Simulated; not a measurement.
# PtCoF6, r2SCAN: a self-consistent calculation at fixed positions

Program: an electronic-structure code (development build), plane waves with its own PAW datasets. The cell matches entry 1536613 of the Crystallography Open Database, at 0.964 times its volume per atom.

## Input

Lengths are in Å, energies in eV and positions fractional. Keys for the starting density, mixing and convergence are left out.

```yaml
crystal:
  lattice:
    - [2.46963661, 1.42584964, 4.54742092]
    - [-2.46963661, 1.42584964, 4.54742092]
    - [0.0, -2.8516894, 4.54742092]
  atoms:
    - { symbol: Pt, position: [0.0, 0.0, 0.0] }
    - { symbol: Co, position: [0.5, 0.5, 0.5] }
    - { symbol: F, position: [0.236, 0.64, 0.875] }
    - { symbol: F, position: [0.875, 0.236, 0.64] }
    - { symbol: F, position: [0.64, 0.875, 0.236] }
    - { symbol: F, position: [0.764, 0.36, 0.125] }
    - { symbol: F, position: [0.125, 0.764, 0.36] }
    - { symbol: F, position: [0.36, 0.125, 0.764] }
kpoints:
  mp_grid: { grid: [5, 5, 5], shift: [0.0, 0.0, 0.0] }
magnetization:
  spin_polarized: true
scf:
  occupations: { method: gaussian, width: 0.033 }
hamiltonian:
  pseudopotentials: { kind: paw }
  xc: r2scan
basis:
  ecutwfc: 500
```

## Result

- Free energy: -22523.4769 eV per cell, -2815.4346 eV per atom (its zero depends on the PAW datasets)
- Energy extrapolated to zero smearing: -22523.4769 eV per cell
- Valence electrons: 77
- k-points at the start of the run: 23
- Spin: collinear
- Total spin moment of the cell: about 3.0 μB

Electrons near each atom are the smooth valence density's integral over a sphere (radii in Å: Pt 1.40, Co 1.39, F 0.96). The spheres may overlap, only waves up to 11 Å⁻¹ are summed, and the values aren't ionic charges. The spin moments are the program's own, from other spheres that don't overlap.

| Atom | Electrons | Spin moment, μB |
|---|---|---|
| Pt 1 | 18.30 | 0.03 |
| Co 2 | 16.80 | 2.57 |
| F 3 | 6.82 | 0.03 |
| F 4 | 6.82 | 0.03 |
| F 5 | 6.82 | 0.03 |
| F 6 | 6.82 | 0.03 |
| F 7 | 6.82 | 0.03 |
| F 8 | 6.82 | 0.03 |

Long-wave Fourier components of the smooth valence density, as its integral over the cell times exp(-iG·r), in electrons:

| h k l | d, Å | Re | Im |
|---|---|---|---|
| 1 1 1 | 4.547 | -0.34 | 0.00 |
| 1 0 0 | 4.082 | 1.09 | 0.00 |
| 0 0 1 | 4.082 | 1.09 | 0.00 |
| 0 1 0 | 4.082 | 1.09 | 0.00 |
| 1 1 0 | 3.624 | 31.2 | 0.00 |
| 1 0 1 | 3.624 | 31.2 | 0.00 |
| 0 1 1 | 3.624 | 31.2 | 0.00 |
| 2 1 1 | 2.667 | 16.2 | 0.00 |
| 1 1 2 | 2.667 | 16.2 | 0.00 |
| 1 2 1 | 2.667 | 16.2 | 0.00 |
| 1 -1 0 | 2.470 | 6.59 | 0.00 |
| 0 1 -1 | 2.470 | 6.59 | 0.00 |
| 1 0 -1 | 2.470 | 6.59 | 0.00 |
| 2 1 2 | 2.300 | -4.11 | 0.00 |

This state isn't known to be the ground state.
